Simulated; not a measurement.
# Fe2S2, PBE0: a self-consistent calculation at fixed positions

Program: an electronic-structure code (development build), plane waves with its own PAW datasets. The cell is a known structure type with other elements put in, at an estimated volume. It was generated, and needn't be a real material.

## Input

Lengths are in Å, energies in eV and positions fractional. Keys for the starting density, mixing and convergence are left out.

```yaml
crystal:
  lattice:
    - [1.808925, 3.133148, 0.0]
    - [-1.808925, 3.133148, 0.0]
    - [0.0, 0.0, 4.895115]
  atoms:
    - { symbol: Fe, position: [0.0, 0.0, 0.0] }
    - { symbol: Fe, position: [0.0, 0.0, 0.5] }
    - { symbol: S, position: [0.33333, 0.33334, 0.25] }
    - { symbol: S, position: [0.66666, 0.66667, 0.75] }
kpoints:
  mp_grid: { grid: [4, 4, 2], shift: [0, 0, 0] }
magnetization:
  spin_polarized: false
scf:
  occupations: { method: methfessel_paxton, width: 0.2873 }
hamiltonian:
  pseudopotentials: { kind: paw }
  xc: pbe0
basis:
  ecutwfc: 420
```

## Result

The hybrid ran on the mesh above. Its free energy and density were then corrected to a 6×6×4 mesh, by adding the change that a PBE run showed between the two meshes.

- Free energy: -10763.5833 eV per cell, -2690.8958 eV per atom (its zero depends on the PAW datasets)
- Valence electrons: 44
- k-points at the start of the run: 8
- Spin: not polarised

Electrons near each atom are the smooth valence density's integral over a sphere (radii in Å: Fe 1.40, S 1.32). The spheres may overlap, only waves up to 11 Å⁻¹ are summed, and the values aren't ionic charges.

| Atom | Electrons |
|---|---|
| Fe 1 | 15.89 |
| Fe 2 | 15.89 |
| S 3 | 5.54 |
| S 4 | 5.54 |

Long-wave Fourier components of the smooth valence density, as its integral over the cell times exp(-iG·r), in electrons:

| h k l | d, Å | Re | Im |
|---|---|---|---|
| 0 1 0 | 3.133 | 20.6 | 0.00 |
| 1 0 0 | 3.133 | 20.6 | 0.00 |
| 1 1 0 | 3.133 | 20.6 | 0.00 |
| 0 1 1 | 2.639 | -3.49 | 0.00 |
| 0 1 -1 | 2.639 | 3.49 | 0.00 |
| 1 0 1 | 2.639 | -3.49 | 0.00 |
| 1 0 -1 | 2.639 | 3.49 | 0.00 |
| 1 1 1 | 2.639 | 3.49 | 0.00 |
| 1 1 -1 | 2.639 | -3.49 | 0.00 |
| 0 0 2 | 2.448 | 16.7 | 0.00 |
| 0 1 2 | 1.929 | 16.8 | 0.00 |
| 0 1 -2 | 1.929 | 16.8 | 0.00 |
| 1 0 2 | 1.929 | 16.8 | 0.00 |
| 1 0 -2 | 1.929 | 16.8 | 0.00 |

This state isn't known to be the ground state.
